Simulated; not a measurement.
# Co2Lu4S8, PBEsol +U: a self-consistent calculation at fixed positions

Program: an electronic-structure code (development build), plane waves with its own PAW datasets. The cell is a known structure type with other elements put in, then strained and with its atoms displaced. It was generated, and needn't be a real material.

## Input

Lengths are in Å, energies in eV and positions fractional. Keys for the starting density, mixing and convergence are left out.

```yaml
crystal:
  lattice:
    - [0.031108, 5.225045, 5.237613]
    - [5.25173, 0.047461, 5.221259]
    - [5.26493, 5.221892, 0.034261]
  atoms:
    - { symbol: Co, position: [0.018616, 0.990927, 0.997588] }
    - { symbol: Co, position: [0.239866, 0.234093, 0.255163] }
    - { symbol: Lu, position: [0.617019, 0.633082, 0.619615] }
    - { symbol: Lu, position: [0.116097, 0.630759, 0.614149] }
    - { symbol: Lu, position: [0.632261, 0.60733, 0.143019] }
    - { symbol: Lu, position: [0.61928, 0.114817, 0.637863] }
    - { symbol: S, position: [0.367022, 0.386434, 0.390344] }
    - { symbol: S, position: [0.406037, 0.86695, 0.859919] }
    - { symbol: S, position: [0.385328, 0.382755, 0.848968] }
    - { symbol: S, position: [0.866271, 0.401452, 0.856025] }
    - { symbol: S, position: [0.861329, 0.399749, 0.36743] }
    - { symbol: S, position: [0.860729, 0.869933, 0.870906] }
    - { symbol: S, position: [0.3616, 0.854173, 0.392836] }
    - { symbol: S, position: [0.857939, 0.872164, 0.391468] }
kpoints:
  mp_grid: { grid: [3, 3, 3], shift: [0.0, 0.5, 0.5] }
magnetization:
  spin_polarized: false
scf:
  occupations: { method: fermi_dirac }
  lower_state_search: "off"
hamiltonian:
  pseudopotentials: { kind: paw }
  xc: pbesol
  hubbard:
    projectors: all-electron-ortho-atomic
    sites: [{ species: Co, l: d, u_eff: 4.16 }]
basis:
  ecutwfc: 420
```

## Result

- Free energy: -75721.6141 eV per cell, -5408.6867 eV per atom (its zero depends on the PAW datasets)
- Energy extrapolated to zero smearing: -75721.4906 eV per cell
- Valence electrons: 182
- k-points at the start of the run: 14
- Spin: not polarised

Electrons near each atom are the smooth valence density's integral over a sphere (radii in Å: Co 1.39, Lu 1.40, S 1.32). The spheres may overlap, only waves up to 11 Å⁻¹ are summed, and the values aren't ionic charges.

| Atom | Electrons |
|---|---|
| Co 1 | 16.25 |
| Co 2 | 16.35 |
| Lu 3 | 23.28 |
| Lu 4 | 23.29 |
| Lu 5 | 23.23 |
| Lu 6 | 23.25 |
| S 7 | 5.50 |
| S 8 | 5.57 |
| S 9 | 5.49 |
| S 10 | 5.50 |
| S 11 | 5.56 |
| S 12 | 5.49 |
| S 13 | 5.57 |
| S 14 | 5.54 |

Eigenvalues of the Hubbard occupation matrices (for one spin):

- Co 1 3d: 0.21 0.72 0.95 0.99 0.99
- Co 2 3d: 0.22 0.74 0.94 0.98 0.98

Long-wave Fourier components of the smooth valence density, as its integral over the cell times exp(-iG·r), in electrons:

| h k l | d, Å | Re | Im |
|---|---|---|---|
| 1 1 1 | 6.069 | -19.0 | -18.7 |
| 1 0 0 | 6.021 | -16.4 | 16.0 |
| 0 0 1 | 6.016 | -20.9 | 16.4 |
| 0 1 0 | 5.996 | -16.0 | 19.8 |
| 0 1 1 | 5.243 | 1.07 | -0.03 |
| 1 1 0 | 5.212 | -2.06 | -3.31 |
| 1 0 1 | 5.199 | 1.14 | -2.34 |
| 1 1 2 | 3.707 | 27.4 | 4.95 |
| 1 2 1 | 3.703 | 27.2 | 3.48 |
| 2 1 1 | 3.699 | 27.1 | -3.21 |
| 1 0 -1 | 3.690 | 27.2 | 3.22 |
| 1 -1 0 | 3.676 | 27.2 | -4.73 |
| 0 1 -1 | 3.663 | 27.9 | -8.64 |
| 1 2 2 | 3.171 | 38.3 | -39.1 |

This state isn't known to be the ground state.
